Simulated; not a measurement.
# PtS2PIr2, r2SCAN: a self-consistent calculation at fixed positions

Program: an electronic-structure code (development build), plane waves with its own PAW datasets. The cell is a stack of two films. It was generated, and needn't be a real material.

## Input

Lengths are in Å, energies in eV and positions fractional. Keys for the starting density, mixing and convergence are left out.

```yaml
crystal:
  lattice:
    - [3.633038, -0.013885, 0.004065]
    - [1.804494, 3.208305, 0.003093]
    - [0.009128, 0.002749, 8.114999]
  atoms:
    - { symbol: Pt, position: [0.81649, 0.24388, 0.486585] }
    - { symbol: S, position: [0.056316, 0.599072, 0.029733] }
    - { symbol: S, position: [0.436463, 0.923595, 0.36947] }
    - { symbol: P, position: [0.408439, 0.921869, 0.905964] }
    - { symbol: Ir, position: [0.37635, 0.892651, 0.61579], spin: 1.0 }
    - { symbol: Ir, position: [0.085996, 0.519619, 0.779673], spin: 1.0 }
kpoints:
  mp_grid: { grid: [6, 6, 3], shift: [0.0, 0.5, 0.5] }
magnetization:
  spin_polarized: true
scf:
  occupations: { method: fermi_dirac, width: 0.1109 }
hamiltonian:
  pseudopotentials: { kind: paw }
  xc: r2scan
basis:
  ecutwfc: 500
```

## Result

- Free energy: -38996.9135 eV per cell, -6499.4856 eV per atom (its zero depends on the PAW datasets)
- Energy extrapolated to zero smearing: -38996.8396 eV per cell
- Valence electrons: 69
- k-points at the start of the run: 54
- Spin: collinear, with every site's spin moment under 0.01 μB

Electrons near each atom are the smooth valence density's integral over a sphere (radii in Å: Pt 1.40, S 1.32, P 1.39, Ir 1.40). The spheres may overlap, only waves up to 11 Å⁻¹ are summed, and the values aren't ionic charges.

| Atom | Electrons |
|---|---|
| Pt 1 | 18.12 |
| S 2 | 5.86 |
| S 3 | 6.21 |
| P 4 | 5.50 |
| Ir 5 | 17.66 |
| Ir 6 | 17.02 |

Long-wave Fourier components of the smooth valence density, as its integral over the cell times exp(-iG·r), in electrons:

| h k l | d, Å | Re | Im |
|---|---|---|---|
| 0 0 1 | 8.115 | -20.2 | 21.9 |
| 0 0 2 | 4.058 | 7.25 | -0.76 |
| 0 1 0 | 3.215 | 0.21 | 0.32 |
| 1 0 0 | 3.173 | 4.55 | -5.45 |
| 1 1 0 | 3.153 | -3.20 | -9.69 |
| 0 1 1 | 2.990 | -15.9 | 2.66 |
| 0 1 -1 | 2.988 | -4.87 | 12.7 |
| 1 0 1 | 2.957 | 15.2 | -2.77 |
| 1 0 -1 | 2.954 | -4.85 | -10.2 |
| 1 1 1 | 2.941 | -11.4 | 6.26 |
| 1 1 -1 | 2.937 | -11.4 | 22.6 |
| 0 0 3 | 2.705 | -6.11 | -3.87 |
| 0 1 2 | 2.521 | 12.9 | -14.4 |
| 0 1 -2 | 2.519 | 2.27 | -1.69 |

This state isn't known to be the ground state.
